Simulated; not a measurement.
# Al2LuSi2, a composed functional: a self-consistent calculation at fixed positions

Program: an electronic-structure code (development build), plane waves with its own PAW datasets. The cell is a known structure type with other elements put in, at an estimated volume. It was generated, and needn't be a real material.

## Input

Lengths are in Å, energies in eV and positions fractional. Keys for the starting density, mixing and convergence are left out.

```yaml
crystal:
  lattice:
    - [4.040138, 0.0, 0.0]
    - [-2.020069, 3.498866, 0.0]
    - [0.0, 0.0, 6.424401]
  atoms:
    - { symbol: Al, position: [0.3333, 0.6667, 0.6415] }
    - { symbol: Al, position: [0.6667, 0.3333, 0.3585] }
    - { symbol: Lu, position: [0.0, 0.0, 0.0] }
    - { symbol: Si, position: [0.3333, 0.6667, 0.25137] }
    - { symbol: Si, position: [0.6667, 0.3333, 0.74863] }
kpoints:
  mp_grid: { grid: [3, 3, 2], shift: [0, 0, 0] }
magnetization:
  spin_polarized: false
scf:
  occupations: { method: fermi_dirac }
hamiltonian:
  pseudopotentials: { kind: paw }
  xc:
    exchange: pbe
    correlation: pbe
    exx: [{ coeff: 0.16, omega: 0.946 }, { coeff: 0.129 }]
basis:
  ecutwfc: 420
```

## Result

The hybrid ran on the mesh above. Its free energy and density were then corrected to a 5×5×3 mesh, by adding the change that a PBE run showed between the two meshes.

- Free energy: -17080.5899 eV per cell, -3416.1180 eV per atom (its zero depends on the PAW datasets)
- Valence electrons: 39
- k-points at the start of the run: 8
- Spin: not polarised

Electrons near each atom are the smooth valence density's integral over a sphere (radii in Å: Al 1.40, Lu 1.40, Si 1.40). The spheres may overlap, only waves up to 11 Å⁻¹ are summed, and the values aren't ionic charges.

| Atom | Electrons |
|---|---|
| Al 1 | 2.34 |
| Al 2 | 2.34 |
| Lu 3 | 22.96 |
| Si 4 | 3.69 |
| Si 5 | 3.69 |

Long-wave Fourier components of the smooth valence density, as its integral over the cell times exp(-iG·r), in electrons:

| h k l | d, Å | Re | Im |
|---|---|---|---|
| 0 0 1 | 6.424 | 19.9 | 0.00 |
| 1 0 0 | 3.499 | 16.1 | 0.00 |
| 0 1 0 | 3.499 | 16.1 | 0.00 |
| 1 -1 0 | 3.499 | 16.1 | 0.00 |
| 0 0 2 | 3.212 | 14.8 | 0.00 |
| 1 0 1 | 3.073 | 16.4 | 0.00 |
| 1 0 -1 | 3.073 | 19.1 | 0.00 |
| 0 1 1 | 3.073 | 19.1 | 0.00 |
| 0 1 -1 | 3.073 | 16.4 | 0.00 |
| 1 -1 1 | 3.073 | 19.1 | 0.00 |
| 1 -1 -1 | 3.073 | 16.4 | 0.00 |
| 1 0 2 | 2.366 | 15.0 | 0.00 |
| 1 0 -2 | 2.366 | 15.0 | 0.00 |
| 0 1 2 | 2.366 | 15.0 | 0.00 |

This state isn't known to be the ground state.
